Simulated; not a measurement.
# ISi6, PBE0: a self-consistent calculation at fixed positions

Program: an electronic-structure code (development build), plane waves with its own PAW datasets. The cell is a known structure type with other elements put in, at an estimated volume. It was generated, and needn't be a real material.

## Input

Lengths are in Å, energies in eV and positions fractional. Keys for the starting density, mixing and convergence are left out.

```yaml
crystal:
  lattice:
    - [5.170649, 0.0, 0.0]
    - [0.0, 5.170649, 0.0]
    - [0.0, 0.0, 5.170649]
  atoms:
    - { symbol: I, position: [0.5, 0.5, 0.5] }
    - { symbol: Si, position: [0.0, 0.0, 0.3019] }
    - { symbol: Si, position: [0.0, 0.0, 0.6981] }
    - { symbol: Si, position: [0.3019, 0.0, 0.0] }
    - { symbol: Si, position: [0.6981, 0.0, 0.0] }
    - { symbol: Si, position: [0.0, 0.3019, 0.0] }
    - { symbol: Si, position: [0.0, 0.6981, 0.0] }
kpoints:
  mp_grid: { grid: [2, 2, 2], shift: [0, 0, 0] }
magnetization:
  spin_polarized: false
scf:
  occupations: { method: cold, width: 0.0307 }
hamiltonian:
  pseudopotentials: { kind: paw }
  xc: pbe0
basis:
  ecutwfc: 420
```

## Result

The hybrid ran on the mesh above. Its free energy and density were then corrected to a 4×4×4 mesh, by adding the change that a PBE run showed between the two meshes.

- Free energy: -11325.8735 eV per cell, -1617.9819 eV per atom (its zero depends on the PAW datasets)
- Valence electrons: 41
- k-points at the start of the run: 4
- Spin: not polarised

Electrons near each atom are the smooth valence density's integral over a sphere (radii in Å: I 1.40, Si 1.40). The spheres may overlap, only waves up to 11 Å⁻¹ are summed, and the values aren't ionic charges.

| Atom | Electrons |
|---|---|
| I 1 | 15.04 |
| Si 2 | 4.31 |
| Si 3 | 4.31 |
| Si 4 | 4.31 |
| Si 5 | 4.31 |
| Si 6 | 4.31 |
| Si 7 | 4.31 |

Long-wave Fourier components of the smooth valence density, as its integral over the cell times exp(-iG·r), in electrons:

| h k l | d, Å | Re | Im |
|---|---|---|---|
| 0 0 1 | 5.171 | -5.30 | 0.00 |
| 0 1 0 | 5.171 | -5.30 | 0.00 |
| 1 0 0 | 5.171 | -5.30 | 0.00 |
| 0 1 1 | 3.656 | 13.2 | 0.00 |
| 0 1 -1 | 3.656 | 13.2 | 0.00 |
| 1 0 1 | 3.656 | 13.2 | 0.00 |
| 1 0 -1 | 3.656 | 13.2 | 0.00 |
| 1 1 0 | 3.656 | 13.2 | 0.00 |
| 1 -1 0 | 3.656 | 13.2 | 0.00 |
| 1 1 1 | 2.985 | -11.8 | 0.00 |
| 1 1 -1 | 2.985 | -11.8 | 0.00 |
| 1 -1 1 | 2.985 | -11.8 | 0.00 |
| 1 -1 -1 | 2.985 | -11.8 | 0.00 |
| 0 0 2 | 2.585 | 10.4 | 0.00 |

This state isn't known to be the ground state.
